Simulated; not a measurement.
# Zn2Co4O8, PBE +U: a self-consistent calculation at fixed positions

Program: an electronic-structure code (development build), plane waves with its own PAW datasets. The cell is a known structure type with other elements put in, at an estimated volume. It was generated, and needn't be a real material.

## Input

Lengths are in Å, energies in eV and positions fractional. Keys for the starting density, mixing and convergence are left out.

```yaml
crystal:
  lattice:
    - [0.0, 4.14194598, 4.14194598]
    - [4.14194598, 0.0, 4.14194598]
    - [4.14194598, 4.14194598, 0.0]
  atoms:
    - { symbol: Zn, position: [0.125, 0.125, 0.125] }
    - { symbol: Zn, position: [0.875, 0.875, 0.875] }
    - { symbol: Co, position: [0.5, 0.5, 0.5] }
    - { symbol: Co, position: [0.0, 0.5, 0.5] }
    - { symbol: Co, position: [0.5, 0.5, 0.0] }
    - { symbol: Co, position: [0.5, 0.0, 0.5] }
    - { symbol: O, position: [0.2648, 0.2648, 0.2648] }
    - { symbol: O, position: [0.2944, 0.7352, 0.7352] }
    - { symbol: O, position: [0.2648, 0.2648, 0.7056] }
    - { symbol: O, position: [0.7352, 0.2944, 0.7352] }
    - { symbol: O, position: [0.7056, 0.2648, 0.2648] }
    - { symbol: O, position: [0.7352, 0.7352, 0.7352] }
    - { symbol: O, position: [0.2648, 0.7056, 0.2648] }
    - { symbol: O, position: [0.7352, 0.7352, 0.2944] }
kpoints:
  mp_grid: { grid: [4, 4, 4], shift: [0.0, 0.0, 0.0] }
magnetization:
  spin_polarized: true
scf:
  occupations: { method: gaussian, width: 0.1555 }
hamiltonian:
  pseudopotentials: { kind: paw }
  xc: pbe
  hubbard:
    projectors: all-electron-ortho-atomic
    sites: [{ species: Co, l: d, u: 4.95, j: 0.73 }]
basis:
  ecutwfc: 420
```

## Result

- Free energy: -31671.1826 eV per cell, -2262.2273 eV per atom (its zero depends on the PAW datasets)
- Energy extrapolated to zero smearing: -31671.1826 eV per cell
- Valence electrons: 140
- k-points at the start of the run: 36 (the crystal's symmetry wasn't imposed)
- Spin: collinear, with every site's spin moment under 0.01 μB

Electrons near each atom are the smooth valence density's integral over a sphere (radii in Å: Zn 1.40, Co 1.39, O 0.95). The spheres may overlap, only waves up to 11 Å⁻¹ are summed, and the values aren't ionic charges.

| Atom | Electrons |
|---|---|
| Zn 1 | 11.55 |
| Zn 2 | 11.55 |
| Co 3 | 17.42 |
| Co 4 | 17.42 |
| Co 5 | 17.42 |
| Co 6 | 17.42 |
| O 7 | 5.70 |
| O 8 | 5.70 |
| O 9 | 5.70 |
| O 10 | 5.70 |
| O 11 | 5.70 |
| O 12 | 5.70 |
| O 13 | 5.70 |
| O 14 | 5.70 |

Long-wave Fourier components of the smooth valence density, as its integral over the cell times exp(-iG·r), in electrons:

| h k l | d, Å | Re | Im |
|---|---|---|---|
| 0 0 1 | 4.783 | -21.1 | 0.00 |
| 0 1 0 | 4.783 | -21.1 | 0.00 |
| 1 0 0 | 4.783 | -21.1 | 0.00 |
| 1 1 1 | 4.783 | 21.1 | 0.00 |
| 0 1 -1 | 2.929 | 17.7 | 0.00 |
| 1 0 -1 | 2.929 | 17.7 | 0.00 |
| 1 1 2 | 2.929 | -17.7 | 0.00 |
| 1 2 1 | 2.929 | -17.7 | 0.00 |
| 1 -1 0 | 2.929 | 17.7 | 0.00 |
| 2 1 1 | 2.929 | -17.7 | 0.00 |
| 0 1 2 | 2.498 | -31.7 | 0.00 |
| 0 2 1 | 2.498 | -31.7 | 0.00 |
| 1 0 2 | 2.498 | -31.7 | 0.00 |
| 1 1 -1 | 2.498 | 31.7 | 0.00 |

This state isn't known to be the ground state.
